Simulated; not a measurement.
# Co2In3, PBE: a self-consistent calculation at fixed positions

Program: an electronic-structure code (development build), plane waves with its own PAW datasets. The cell is a known structure type with other elements put in, then strained and with its atoms displaced. It was generated, and needn't be a real material.

## Input

Lengths are in Å, energies in eV and positions fractional. Keys for the starting density, mixing and convergence are left out.

```yaml
crystal:
  lattice:
    - [2.082348, 3.697183, -0.083365]
    - [-2.120226, 3.719051, -0.031343]
    - [-0.06162, -0.078446, 4.991232]
  atoms:
    - { symbol: Co, position: [0.323105, 0.359921, 0.157633] }
    - { symbol: Co, position: [0.702219, 0.648849, 0.847594] }
    - { symbol: In, position: [0.324091, 0.325406, 0.647816] }
    - { symbol: In, position: [0.68589, 0.664789, 0.358014] }
    - { symbol: In, position: [0.019601, 0.990282, 0.012076] }
kpoints:
  mp_grid: { grid: [5, 5, 4], shift: [0.5, 0.0, 0.0] }
magnetization:
  spin_polarized: false
scf:
  occupations: { method: fermi_dirac }
  lower_state_search: "off"
hamiltonian:
  pseudopotentials: { kind: paw }
  xc: pbe
basis:
  ecutwfc: 420
```

## Result

- Free energy: -27044.3947 eV per cell, -5408.8789 eV per atom (its zero depends on the PAW datasets)
- Energy extrapolated to zero smearing: -27044.3158 eV per cell
- Valence electrons: 73
- k-points at the start of the run: 51
- Spin: not polarised

Electrons near each atom are the smooth valence density's integral over a sphere (radii in Å: Co 1.39, In 1.40). The spheres may overlap, only waves up to 11 Å⁻¹ are summed, and the values aren't ionic charges.

| Atom | Electrons |
|---|---|
| Co 1 | 17.12 |
| Co 2 | 17.08 |
| In 3 | 11.89 |
| In 4 | 11.91 |
| In 5 | 11.90 |

Long-wave Fourier components of the smooth valence density, as its integral over the cell times exp(-iG·r), in electrons:

| h k l | d, Å | Re | Im |
|---|---|---|---|
| 0 0 1 | 4.988 | 14.6 | -0.83 |
| 1 1 0 | 3.707 | -15.6 | 0.97 |
| 0 1 0 | 3.672 | -16.8 | 0.75 |
| 1 0 0 | 3.638 | -8.87 | -0.03 |
| 1 1 -1 | 3.021 | -2.46 | 2.69 |
| 1 0 -1 | 2.993 | 14.8 | -1.17 |
| 0 1 1 | 2.966 | -2.84 | 1.19 |
| 0 1 -1 | 2.949 | 9.20 | 0.63 |
| 1 1 1 | 2.932 | 14.0 | -2.29 |
| 1 0 1 | 2.889 | -2.77 | 0.17 |
| 0 0 2 | 2.494 | -5.21 | -0.58 |
| 1 2 0 | 2.140 | 35.4 | -2.39 |
| 2 1 0 | 2.120 | 34.6 | -4.95 |
| 1 -1 0 | 2.101 | 34.2 | -2.54 |

This state isn't known to be the ground state.
